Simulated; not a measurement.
# CrF3, PBE: a self-consistent calculation at fixed positions

Program: an electronic-structure code (development build), plane waves with its own PAW datasets. The cell is a known structure type with other elements put in, at an estimated volume. It was generated, and needn't be a real material.

## Input

Lengths are in Å, energies in eV and positions fractional. Keys for the starting density, mixing and convergence are left out.

```yaml
crystal:
  lattice:
    - [3.82521784, 0.0, 0.0]
    - [0.0, 3.82521784, 0.0]
    - [0.0, 0.0, 3.82521784]
  atoms:
    - { symbol: Cr, position: [0.0, 0.0, 0.0], spin: 3.0 }
    - { symbol: F, position: [0.5, 0.0, 0.0] }
    - { symbol: F, position: [0.0, 0.5, 0.0] }
    - { symbol: F, position: [0.0, 0.0, 0.5] }
kpoints:
  mp_grid: { grid: [5, 5, 5], shift: [0.0, 0.0, 0.0] }
magnetization:
  spin_polarized: true
scf:
  occupations: { method: fermi_dirac, width: 0.0263 }
hamiltonian:
  pseudopotentials: { kind: paw }
  xc: pbe
basis:
  ecutwfc: 420
```

## Result

- Free energy: -5804.9278 eV per cell, -1451.2320 eV per atom (its zero depends on the PAW datasets)
- Energy extrapolated to zero smearing: -5804.9278 eV per cell
- Valence electrons: 35
- k-points at the start of the run: 10
- Spin: collinear
- Total spin moment of the cell: about 3.0 μB

Electrons near each atom are the smooth valence density's integral over a sphere (radii in Å: Cr 1.40, F 0.96). The spheres may overlap, only waves up to 11 Å⁻¹ are summed, and the values aren't ionic charges. The spin moments are the program's own, from other spheres that don't overlap.

| Atom | Electrons | Spin moment, μB |
|---|---|---|
| Cr 1 | 14.14 | 2.35 |
| F 2 | 6.75 | 0.05 |
| F 3 | 6.75 | 0.05 |
| F 4 | 6.75 | 0.05 |

Long-wave Fourier components of the smooth valence density, as the integral over the cell of the density times exp(-iG·r), in electrons:

| h k l | d, Å | Re | Im |
|---|---|---|---|
| 0 0 1 | 3.825 | 16.4 | 0.00 |
| 0 1 0 | 3.825 | 16.4 | 0.00 |
| 1 0 0 | 3.825 | 16.4 | 0.00 |
| 0 1 1 | 2.705 | 3.42 | 0.00 |
| 0 1 -1 | 2.705 | 3.42 | 0.00 |
| 1 0 1 | 2.705 | 3.42 | 0.00 |
| 1 0 -1 | 2.705 | 3.42 | 0.00 |
| 1 1 0 | 2.705 | 3.42 | 0.00 |
| 1 -1 0 | 2.705 | 3.42 | 0.00 |
| 1 1 1 | 2.208 | -5.87 | 0.00 |
| 1 1 -1 | 2.208 | -5.87 | 0.00 |
| 1 -1 1 | 2.208 | -5.87 | 0.00 |
| 1 -1 -1 | 2.208 | -5.87 | 0.00 |
| 0 0 2 | 1.913 | 17.7 | 0.00 |

This state isn't known to be the ground state.
